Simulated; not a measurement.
# O2TmRb, PBE: a self-consistent calculation at fixed positions

Program: an electronic-structure code (development build), plane waves with its own PAW datasets. The cell matches entry 1528051 of the Crystallography Open Database, at 1.033 times its volume per atom.

## Input

Lengths are in Å, energies in eV and positions fractional. Keys for the starting density, mixing and convergence are left out.

```yaml
crystal:
  lattice:
    - [1.738659, 3.011438, 0.0]
    - [-1.738659, 3.011438, 0.0]
    - [0.0, -2.007625, 6.536821]
  atoms:
    - { symbol: O, position: [0.223, 0.223, 0.669] }
    - { symbol: O, position: [0.777, 0.777, 0.331] }
    - { symbol: Tm, position: [0.5, 0.5, 0.5] }
    - { symbol: Rb, position: [0.0, 0.0, 0.0] }
kpoints:
  mp_grid: { grid: [6, 6, 3], shift: [0.5, 0.5, 0.5] }
magnetization:
  spin_polarized: false
scf:
  occupations: { method: fermi_dirac }
  lower_state_search: "off"
hamiltonian:
  pseudopotentials: { kind: paw }
  xc: pbe
basis:
  ecutwfc: 420
```

## Result

- Free energy: -17318.0095 eV per cell, -4329.5024 eV per atom (its zero depends on the PAW datasets)
- Energy extrapolated to zero smearing: -17317.8020 eV per cell
- Valence electrons: 44
- k-points at the start of the run: 33
- Spin: not polarised

Electrons near each atom are the smooth valence density's integral over a sphere (radii in Å: O 0.95, Tm 1.40, Rb 1.40). The spheres may overlap, only waves up to 11 Å⁻¹ are summed, and the values aren't ionic charges.

| Atom | Electrons |
|---|---|
| O 1 | 5.65 |
| O 2 | 5.65 |
| Tm 3 | 20.96 |
| Rb 4 | 7.48 |

Long-wave Fourier components of the smooth valence density, as its integral over the cell times exp(-iG·r), in electrons:

| h k l | d, Å | Re | Im |
|---|---|---|---|
| 0 0 1 | 6.537 | -19.1 | 0.00 |
| 0 0 2 | 3.268 | 15.9 | 0.00 |
| 0 1 0 | 2.977 | -9.93 | 0.00 |
| 1 1 -1 | 2.977 | -9.93 | 0.00 |
| 1 0 0 | 2.977 | -9.93 | 0.00 |
| 0 1 -1 | 2.879 | 10.9 | 0.00 |
| 1 1 0 | 2.879 | 10.9 | 0.00 |
| 1 0 -1 | 2.879 | 10.9 | 0.00 |
| 0 1 1 | 2.566 | 23.9 | 0.00 |
| 1 0 1 | 2.566 | 23.9 | 0.00 |
| 1 1 -2 | 2.566 | 23.9 | 0.00 |
| 0 1 -2 | 2.389 | -5.04 | 0.00 |
| 1 0 -2 | 2.389 | -5.04 | 0.00 |
| 1 1 1 | 2.389 | -5.04 | 0.00 |

This state isn't known to be the ground state.
